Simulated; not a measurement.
# B2Cl6S, PBE: a self-consistent calculation at fixed positions

Program: an electronic-structure code (development build), plane waves with its own PAW datasets. The cell is a crystal's, with a point defect. It was generated, and needn't be a real material.

## Input

Lengths are in Å, energies in eV and positions fractional. Keys for the starting density, mixing and convergence are left out.

```yaml
crystal:
  lattice:
    - [6.509404, -0.043757, 0.075771]
    - [-3.292597, 5.517534, -0.116543]
    - [0.081484, -0.097675, 6.798961]
  atoms:
    - { symbol: B, position: [0.320347, 0.671855, 0.243038] }
    - { symbol: B, position: [0.616051, 0.29412, 0.745462] }
    - { symbol: Cl, position: [0.317472, 0.984595, 0.281556] }
    - { symbol: Cl, position: [0.340651, 0.335394, 0.747808] }
    - { symbol: Cl, position: [0.989716, 0.324426, 0.253515] }
    - { symbol: Cl, position: [0.643593, 0.979706, 0.775341] }
    - { symbol: Cl, position: [0.666348, 0.683787, 0.267646] }
    - { symbol: Cl, position: [0.017841, 0.681374, 0.739251] }
    - { symbol: S, position: [0.912139, 0.915292, 0.959598] }
kpoints:
  mp_grid: { grid: [3, 4, 3], shift: [0.0, 0.0, 0.0] }
magnetization:
  spin_polarized: false
scf:
  occupations: { method: fermi_dirac }
  lower_state_search: "off"
hamiltonian:
  pseudopotentials: { kind: paw }
  xc: pbe
basis:
  ecutwfc: 420
```

## Result

- Free energy: -7687.5516 eV per cell, -854.1724 eV per atom (its zero depends on the PAW datasets)
- Energy extrapolated to zero smearing: -7687.4558 eV per cell
- Valence electrons: 54
- k-points at the start of the run: 19
- Spin: not polarised

Electrons near each atom are the smooth valence density's integral over a sphere (radii in Å: B 1.15, Cl 1.28, S 1.32). The spheres may overlap, only waves up to 11 Å⁻¹ are summed, and the values aren't ionic charges.

| Atom | Electrons |
|---|---|
| B 1 | 2.15 |
| B 2 | 2.21 |
| Cl 3 | 6.10 |
| Cl 4 | 6.15 |
| Cl 5 | 6.06 |
| Cl 6 | 6.11 |
| Cl 7 | 6.05 |
| Cl 8 | 6.02 |
| S 9 | 4.97 |

Long-wave Fourier components of the smooth valence density, as its integral over the cell times exp(-iG·r), in electrons:

| h k l | d, Å | Re | Im |
|---|---|---|---|
| 0 0 1 | 6.795 | 3.34 | 1.33 |
| 1 -1 0 | 5.632 | 2.20 | 0.25 |
| 1 0 0 | 5.567 | 0.99 | 1.08 |
| 0 1 0 | 5.494 | 3.50 | 3.79 |
| 1 -1 1 | 4.412 | 7.42 | 3.05 |
| 0 1 -1 | 4.333 | 0.99 | 0.51 |
| 1 0 1 | 4.318 | 0.76 | 1.91 |
| 1 0 -1 | 4.295 | 5.30 | 3.95 |
| 1 -1 -1 | 4.264 | -0.30 | 0.63 |
| 0 1 1 | 4.214 | 5.79 | 2.20 |
| 0 0 2 | 3.398 | -23.4 | 4.49 |
| 2 -1 0 | 3.254 | -7.81 | 1.84 |
| 1 -2 0 | 3.210 | -6.07 | -1.45 |
| 1 1 0 | 3.174 | -6.85 | 2.44 |

This state isn't known to be the ground state.
